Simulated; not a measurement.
# Au5Sn, PBE: a self-consistent calculation at fixed positions

Program: an electronic-structure code (development build), plane waves with its own PAW datasets. The cell matches entry 1510571 of the Crystallography Open Database, at 1.010 times its volume per atom.

## Input

Lengths are in Å, energies in eV and positions fractional. Keys for the starting density, mixing and convergence are left out.

```yaml
crystal:
  lattice:
    - [2.5543, 4.424175, 0.0]
    - [-2.5543, 4.424175, 0.0]
    - [-2.5543, 1.474722, 4.793245]
  atoms:
    - { symbol: Au, position: [0.6693, 0.6614, 0.0079] }
    - { symbol: Au, position: [0.3307, 0.3386, 0.9921] }
    - { symbol: Sn, position: [0.0, 0.0, 0.0] }
    - { symbol: Au, position: [0.5, 0.6736, 0.5001] }
    - { symbol: Au, position: [0.8264, 0.9999, 0.5001] }
    - { symbol: Au, position: [0.1737, 0.3263, 0.5001] }
kpoints:
  mp_grid: { grid: [4, 5, 4], shift: [0.0, 0.5, 0.5] }
magnetization:
  spin_polarized: false
scf:
  occupations: { method: fermi_dirac }
  lower_state_search: "off"
hamiltonian:
  pseudopotentials: { kind: paw }
  xc: pbe
basis:
  ecutwfc: 420
```

## Result

- Free energy: -71771.0120 eV per cell, -11961.8353 eV per atom (its zero depends on the PAW datasets)
- Energy extrapolated to zero smearing: -71770.9834 eV per cell
- Valence electrons: 109
- k-points at the start of the run: 40
- Spin: not polarised

Electrons near each atom are the smooth valence density's integral over a sphere (radii in Å: Au 1.40, Sn 1.40). The spheres may overlap, only waves up to 11 Å⁻¹ are summed, and the values aren't ionic charges.

| Atom | Electrons |
|---|---|
| Au 1 | 17.86 |
| Au 2 | 17.86 |
| Sn 3 | 12.24 |
| Au 4 | 17.84 |
| Au 5 | 17.84 |
| Au 6 | 17.84 |

Long-wave Fourier components of the smooth valence density, as its integral over the cell times exp(-iG·r), in electrons:

| h k l | d, Å | Re | Im |
|---|---|---|---|
| 0 0 1 | 4.793 | -4.66 | 0.03 |
| 0 1 1 | 4.229 | -5.15 | 0.00 |
| 1 1 0 | 4.229 | -5.15 | 0.00 |
| 1 0 0 | 4.229 | -5.15 | 0.00 |
| 1 1 1 | 3.768 | -3.95 | 0.00 |
| 0 1 0 | 3.768 | -3.95 | 0.01 |
| 1 0 -1 | 3.768 | -3.95 | 0.01 |
| 0 1 2 | 2.790 | -1.23 | 0.00 |
| 1 1 -1 | 2.790 | -1.23 | 0.00 |
| 1 0 1 | 2.790 | -1.23 | 0.00 |
| 1 2 1 | 2.554 | 11.9 | -25.8 |
| 1 -1 -1 | 2.554 | 11.9 | -25.8 |
| 2 1 0 | 2.554 | 11.9 | 25.8 |
| 1 0 -2 | 2.411 | -4.74 | 0.00 |

This state isn't known to be the ground state.
